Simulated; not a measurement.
# SiAs, r2SCAN: a self-consistent calculation at fixed positions

Program: an electronic-structure code (development build), plane waves with its own PAW datasets. The cell is a known structure type with other elements put in, at an estimated volume. It was generated, and needn't be a real material.

## Input

Lengths are in Å, energies in eV and positions fractional. Keys for the starting density, mixing and convergence are left out.

```yaml
crystal:
  lattice:
    - [0.0, 2.7718, 2.7718]
    - [2.7718, 0.0, 2.7718]
    - [2.7718, 2.7718, 0.0]
  atoms:
    - { symbol: Si, position: [0.0, 0.0, 0.0] }
    - { symbol: As, position: [0.25, 0.25, 0.25] }
kpoints:
  mp_grid: { grid: [6, 6, 6], shift: [0.0, 0.0, 0.0] }
magnetization:
  spin_polarized: false
scf:
  occupations: { method: fermi_dirac }
  lower_state_search: "off"
hamiltonian:
  pseudopotentials: { kind: paw }
  xc: r2scan
basis:
  ecutwfc: 500
```

## Result

- Free energy: -5502.9345 eV per cell, -2751.4673 eV per atom (its zero depends on the PAW datasets)
- Energy extrapolated to zero smearing: -5502.9077 eV per cell
- Valence electrons: 19
- k-points at the start of the run: 16
- Spin: not polarised

Electrons near each atom are the smooth valence density's integral over a sphere (radii in Å: Si 1.40, As 1.40). The spheres may overlap, only waves up to 11 Å⁻¹ are summed, and the values aren't ionic charges.

| Atom | Electrons |
|---|---|
| Si 1 | 3.41 |
| As 2 | 14.31 |

Long-wave Fourier components of the smooth valence density, as its integral over the cell times exp(-iG·r), in electrons:

| h k l | d, Å | Re | Im |
|---|---|---|---|
| 0 0 1 | 3.201 | 1.22 | -10.5 |
| 0 1 0 | 3.201 | 1.22 | -10.5 |
| 1 0 0 | 3.201 | 1.22 | -10.5 |
| 1 1 1 | 3.201 | 1.22 | 10.5 |
| 0 1 1 | 2.772 | -8.73 | 0.00 |
| 1 0 1 | 2.772 | -8.73 | 0.00 |
| 1 1 0 | 2.772 | -8.73 | 0.00 |
| 0 1 -1 | 1.960 | 6.99 | 0.00 |
| 1 0 -1 | 1.960 | 6.99 | 0.00 |
| 1 1 2 | 1.960 | 6.99 | 0.00 |
| 1 2 1 | 1.960 | 6.99 | 0.00 |
| 1 -1 0 | 1.960 | 6.99 | 0.00 |
| 2 1 1 | 1.960 | 6.99 | 0.00 |
| 0 1 2 | 1.671 | -0.21 | 5.78 |

This state isn't known to be the ground state.
